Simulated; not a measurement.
# Nb2Si6Mo2, r2SCAN +U: a self-consistent calculation at fixed positions

Program: an electronic-structure code (development build), plane waves with its own PAW datasets. The cell is a slab in vacuum. It was generated, and needn't be a real material.

## Input

Lengths are in Å, energies in eV and positions fractional. Keys for the starting density, mixing and convergence are left out.

```yaml
crystal:
  lattice:
    - [7.893947, 0.0, 0.0]
    - [-1.31756, 5.695695, 0.0]
    - [0.0, 0.0, 15.97297]
  atoms:
    - { symbol: Nb, position: [0.16209, 0.79295, 0.135252] }
    - { symbol: Nb, position: [0.585541, 0.130263, 0.113253] }
    - { symbol: Si, position: [0.910736, 0.381177, 0.073761] }
    - { symbol: Si, position: [0.820557, 0.530486, 0.169171] }
    - { symbol: Mo, position: [0.738935, 0.672949, 0.035904] }
    - { symbol: Mo, position: [0.200486, 0.315007, 0.018412] }
    - { symbol: Si, position: [0.917472, 0.056413, 0.078454] }
    - { symbol: Si, position: [0.816992, 0.862602, 0.175169] }
    - { symbol: Si, position: [0.299729, 0.368044, 0.173426] }
    - { symbol: Si, position: [0.436105, 0.568346, 0.080274] }
kpoints:
  mp_grid: { grid: [3, 3, 1], shift: [0.0, 0.0, 0.0] }
magnetization:
  spin_polarized: false
scf:
  occupations: { method: fermi_dirac }
  lower_state_search: "off"
hamiltonian:
  pseudopotentials: { kind: paw }
  xc: r2scan
  hubbard:
    projectors: all-electron-ortho-atomic
    sites:
      - { species: Mo, l: d, u_eff: 2.62 }
      - { species: Nb, l: d, u_eff: 3.85 }
basis:
  ecutwfc: 500
```

## Result

- Free energy: -22865.9279 eV per cell, -2286.5928 eV per atom (its zero depends on the PAW datasets)
- Energy extrapolated to zero smearing: -22865.8262 eV per cell
- Valence electrons: 78
- k-points at the start of the run: 5
- Spin: not polarised

Electrons near each atom are the smooth valence density's integral over a sphere (radii in Å: Nb 1.40, Si 1.40, Mo 1.40). The spheres may overlap, only waves up to 11 Å⁻¹ are summed, and the values aren't ionic charges.

| Atom | Electrons |
|---|---|
| Nb 1 | 10.93 |
| Nb 2 | 10.94 |
| Si 3 | 4.39 |
| Si 4 | 4.22 |
| Mo 5 | 12.82 |
| Mo 6 | 12.62 |
| Si 7 | 4.39 |
| Si 8 | 4.14 |
| Si 9 | 3.39 |
| Si 10 | 3.91 |

Eigenvalues of the Hubbard occupation matrices (for one spin):

- Nb 1 4d: 0.05 0.25 0.33 0.59 0.80
- Nb 2 4d: 0.07 0.23 0.33 0.59 0.77
- Mo 5 4d: 0.31 0.49 0.60 0.65 0.71
- Mo 6 4d: 0.16 0.40 0.60 0.73 0.82

Long-wave Fourier components of the smooth valence density, as its integral over the cell times exp(-iG·r), in electrons:

| h k l | d, Å | Re | Im |
|---|---|---|---|
| 0 0 1 | 15.973 | 60.3 | -38.0 |
| 0 0 2 | 7.987 | 24.1 | -48.4 |
| 1 0 0 | 7.691 | 3.46 | 1.72 |
| 1 0 1 | 6.929 | 3.85 | 0.61 |
| 1 0 -1 | 6.929 | 1.28 | 2.53 |
| 0 1 0 | 5.696 | -4.97 | 0.91 |
| 1 0 2 | 5.540 | 3.76 | 1.25 |
| 1 0 -2 | 5.540 | -1.13 | 1.50 |
| 0 1 1 | 5.365 | -2.30 | -2.44 |
| 0 1 -1 | 5.365 | -8.93 | 0.65 |
| 0 0 3 | 5.324 | -1.43 | -33.0 |
| 1 -1 0 | 5.168 | 7.22 | -3.43 |
| 1 -1 1 | 4.917 | 3.06 | 3.14 |
| 1 -1 -1 | 4.917 | 14.6 | -4.23 |

This state isn't known to be the ground state.
